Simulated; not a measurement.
# Tl2BrV, PBE: a self-consistent calculation at fixed positions

Program: an electronic-structure code (development build), plane waves with its own PAW datasets. The cell is a known structure type with other elements put in, then strained and with its atoms displaced. It was generated, and needn't be a real material.

## Input

Lengths are in Å, energies in eV and positions fractional. Keys for the starting density, mixing and convergence are left out.

```yaml
crystal:
  lattice:
    - [2.145254, 3.64391, -0.032741]
    - [-2.143356, 3.642814, 0.039774]
    - [-0.121353, -2.422148, 7.131329]
  atoms:
    - { symbol: Tl, position: [0.325877, 0.19617, 0.706517] }
    - { symbol: Tl, position: [0.771457, 0.783354, 0.352915] }
    - { symbol: Br, position: [0.925634, 0.009553, 0.982673] }
    - { symbol: V, position: [0.479811, 0.576576, 0.517029] }
kpoints:
  mp_grid: { grid: [5, 5, 3], shift: [0.5, 0.5, 0.0] }
magnetization:
  spin_polarized: false
scf:
  occupations: { method: fermi_dirac }
  lower_state_search: "off"
hamiltonian:
  pseudopotentials: { kind: paw }
  xc: pbe
basis:
  ecutwfc: 420
```

## Result

- Free energy: -28580.6657 eV per cell, -7145.1664 eV per atom (its zero depends on the PAW datasets)
- Energy extrapolated to zero smearing: -28580.5660 eV per cell
- Valence electrons: 46
- k-points at the start of the run: 38
- Spin: not polarised

Electrons near each atom are the smooth valence density's integral over a sphere (radii in Å: Tl 1.40, Br 1.40, V 1.40). The spheres may overlap, only waves up to 11 Å⁻¹ are summed, and the values aren't ionic charges.

| Atom | Electrons |
|---|---|
| Tl 1 | 11.39 |
| Tl 2 | 11.39 |
| Br 3 | 6.02 |
| V 4 | 12.10 |

Long-wave Fourier components of the smooth valence density, as its integral over the cell times exp(-iG·r), in electrons:

| h k l | d, Å | Re | Im |
|---|---|---|---|
| 0 0 1 | 7.131 | -15.7 | 3.75 |
| 0 1 0 | 3.659 | 0.03 | 4.50 |
| 1 0 0 | 3.625 | -8.48 | 1.28 |
| 1 1 -1 | 3.591 | 0.32 | 3.11 |
| 0 0 2 | 3.565 | 3.68 | 2.41 |
| 1 0 -1 | 3.524 | -0.42 | 5.04 |
| 0 1 -1 | 3.459 | -2.99 | -7.90 |
| 1 1 0 | 3.451 | -3.37 | 1.97 |
| 0 1 1 | 3.083 | 20.4 | -5.83 |
| 1 1 -2 | 3.008 | 20.3 | 0.58 |
| 1 0 1 | 3.001 | 22.4 | -4.40 |
| 1 0 -2 | 2.837 | 6.43 | -1.25 |
| 1 1 1 | 2.776 | 1.24 | 1.91 |
| 0 1 -2 | 2.755 | 1.65 | 4.62 |

This state isn't known to be the ground state.
